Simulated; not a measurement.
# CdV2Se2O6, r2SCAN: a self-consistent calculation at fixed positions

Program: an electronic-structure code (development build), plane waves with its own PAW datasets. The cell is a known structure type with other elements put in, at an estimated volume. It was generated, and needn't be a real material.

## Input

Lengths are in Å, energies in eV and positions fractional. Keys for the starting density, mixing and convergence are left out.

```yaml
crystal:
  lattice:
    - [5.146168, 0.0, 0.0]
    - [-2.573084, 4.456716, 0.0]
    - [-2.573084, 1.485572, 5.867373]
  atoms:
    - { symbol: Cd, position: [0.0, 0.0, 0.0] }
    - { symbol: V, position: [0.8038, 0.1962, 0.4113] }
    - { symbol: V, position: [0.1962, 0.8038, 0.5887] }
    - { symbol: Se, position: [0.62695, 0.37305, 0.88075] }
    - { symbol: Se, position: [0.37305, 0.62695, 0.11925] }
    - { symbol: O, position: [0.74441, 0.25559, 0.77203] }
    - { symbol: O, position: [0.74441, 0.71679, 0.77203] }
    - { symbol: O, position: [0.28321, 0.25559, 0.77203] }
    - { symbol: O, position: [0.25559, 0.74441, 0.22797] }
    - { symbol: O, position: [0.71679, 0.74441, 0.22797] }
    - { symbol: O, position: [0.25559, 0.28321, 0.22797] }
kpoints:
  mp_grid: { grid: [4, 4, 3], shift: [0.5, 0.5, 0.0] }
magnetization:
  spin_polarized: false
scf:
  occupations: { method: fermi_dirac }
  lower_state_search: "off"
hamiltonian:
  pseudopotentials: { kind: paw }
  xc: r2scan
basis:
  ecutwfc: 500
```

## Result

- Free energy: -28449.9948 eV per cell, -2586.3632 eV per atom (its zero depends on the PAW datasets)
- Energy extrapolated to zero smearing: -28449.8432 eV per cell
- Valence electrons: 114
- k-points at the start of the run: 16
- Spin: not polarised

Electrons near each atom are the smooth valence density's integral over a sphere (radii in Å: Cd 1.40, V 1.40, Se 1.40, O 0.95). The spheres may overlap, only waves up to 11 Å⁻¹ are summed, and the values aren't ionic charges.

| Atom | Electrons |
|---|---|
| Cd 1 | 19.44 |
| V 2 | 11.60 |
| V 3 | 11.60 |
| Se 4 | 19.54 |
| Se 5 | 19.54 |
| O 6 | 6.11 |
| O 7 | 6.11 |
| O 8 | 6.11 |
| O 9 | 6.11 |
| O 10 | 6.11 |
| O 11 | 6.11 |

Long-wave Fourier components of the smooth valence density, as its integral over the cell times exp(-iG·r), in electrons:

| h k l | d, Å | Re | Im |
|---|---|---|---|
| 0 0 1 | 5.867 | 23.6 | 0.00 |
| 0 1 0 | 4.320 | 2.29 | 0.00 |
| 1 0 0 | 4.320 | 2.29 | 0.00 |
| 1 -1 -1 | 4.320 | 2.27 | 0.00 |
| 0 1 1 | 3.976 | 9.59 | 0.00 |
| 1 0 -1 | 3.976 | 9.59 | 0.00 |
| 1 -1 0 | 3.976 | 9.58 | 0.00 |
| 0 1 -1 | 3.131 | -13.9 | 0.00 |
| 1 0 1 | 3.131 | -13.9 | 0.00 |
| 1 -1 -2 | 3.131 | -13.9 | 0.00 |
| 0 0 2 | 2.934 | -2.86 | 0.00 |
| 0 1 2 | 2.763 | 46.3 | 0.00 |
| 1 0 -2 | 2.763 | 46.3 | 0.00 |
| 1 -1 1 | 2.763 | 46.3 | 0.00 |

This state isn't known to be the ground state.
